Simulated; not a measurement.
# Dy2O2I2, PBE: a self-consistent calculation at fixed positions

Program: an electronic-structure code (development build), plane waves with its own PAW datasets. The cell is a known structure type with other elements put in, then strained and with its atoms displaced. It was generated, and needn't be a real material.

## Input

Lengths are in Å, energies in eV and positions fractional. Keys for the starting density, mixing and convergence are left out.

```yaml
crystal:
  lattice:
    - [3.980338, 0.025081, -0.025383]
    - [0.025081, 3.974583, 0.031203]
    - [-0.057579, 0.070781, 9.150907]
  atoms:
    - { symbol: Dy, position: [0.018585, 0.493325, 0.130054] }
    - { symbol: Dy, position: [0.495961, 0.992012, 0.867396] }
    - { symbol: O, position: [0.006098, 0.01378, 0.996621] }
    - { symbol: O, position: [0.506267, 0.510079, 0.002469] }
    - { symbol: I, position: [0.995576, 0.507152, 0.673369] }
    - { symbol: I, position: [0.497784, 0.009969, 0.332974] }
kpoints:
  mp_grid: { grid: [5, 5, 2], shift: [0.0, 0.5, 0.0] }
magnetization:
  spin_polarized: false
scf:
  occupations: { method: fermi_dirac }
  lower_state_search: "off"
hamiltonian:
  pseudopotentials: { kind: paw }
  xc: pbe
basis:
  ecutwfc: 420
```

## Result

- Free energy: -37373.6213 eV per cell, -6228.9369 eV per atom (its zero depends on the PAW datasets)
- Energy extrapolated to zero smearing: -37372.8714 eV per cell
- Valence electrons: 86
- k-points at the start of the run: 26
- Spin: not polarised

Electrons near each atom are the smooth valence density's integral over a sphere (radii in Å: Dy 1.40, O 0.95, I 1.40). The spheres may overlap, only waves up to 11 Å⁻¹ are summed, and the values aren't ionic charges.

| Atom | Electrons |
|---|---|
| Dy 1 | 17.86 |
| Dy 2 | 17.85 |
| O 3 | 5.64 |
| O 4 | 5.65 |
| I 5 | 15.12 |
| I 6 | 15.11 |

Long-wave Fourier components of the smooth valence density, as its integral over the cell times exp(-iG·r), in electrons:

| h k l | d, Å | Re | Im |
|---|---|---|---|
| 0 0 1 | 9.149 | 21.8 | 0.54 |
| 0 0 2 | 4.575 | -5.95 | 0.60 |
| 1 0 0 | 3.980 | -0.10 | -1.95 |
| 0 1 0 | 3.974 | -0.03 | -0.22 |
| 1 0 -1 | 3.667 | 1.89 | -1.50 |
| 0 1 1 | 3.666 | -2.66 | 0.48 |
| 1 0 1 | 3.633 | -0.86 | -1.41 |
| 0 1 -1 | 3.624 | 1.48 | -0.35 |
| 0 0 3 | 3.050 | 9.40 | -1.63 |
| 0 1 2 | 3.024 | 0.06 | 42.7 |
| 1 0 -2 | 3.022 | 0.52 | 42.1 |
| 1 0 2 | 2.984 | -1.05 | -41.6 |
| 0 1 -2 | 2.977 | 0.47 | -42.3 |
| 1 1 0 | 2.830 | -34.6 | -0.37 |

This state isn't known to be the ground state.
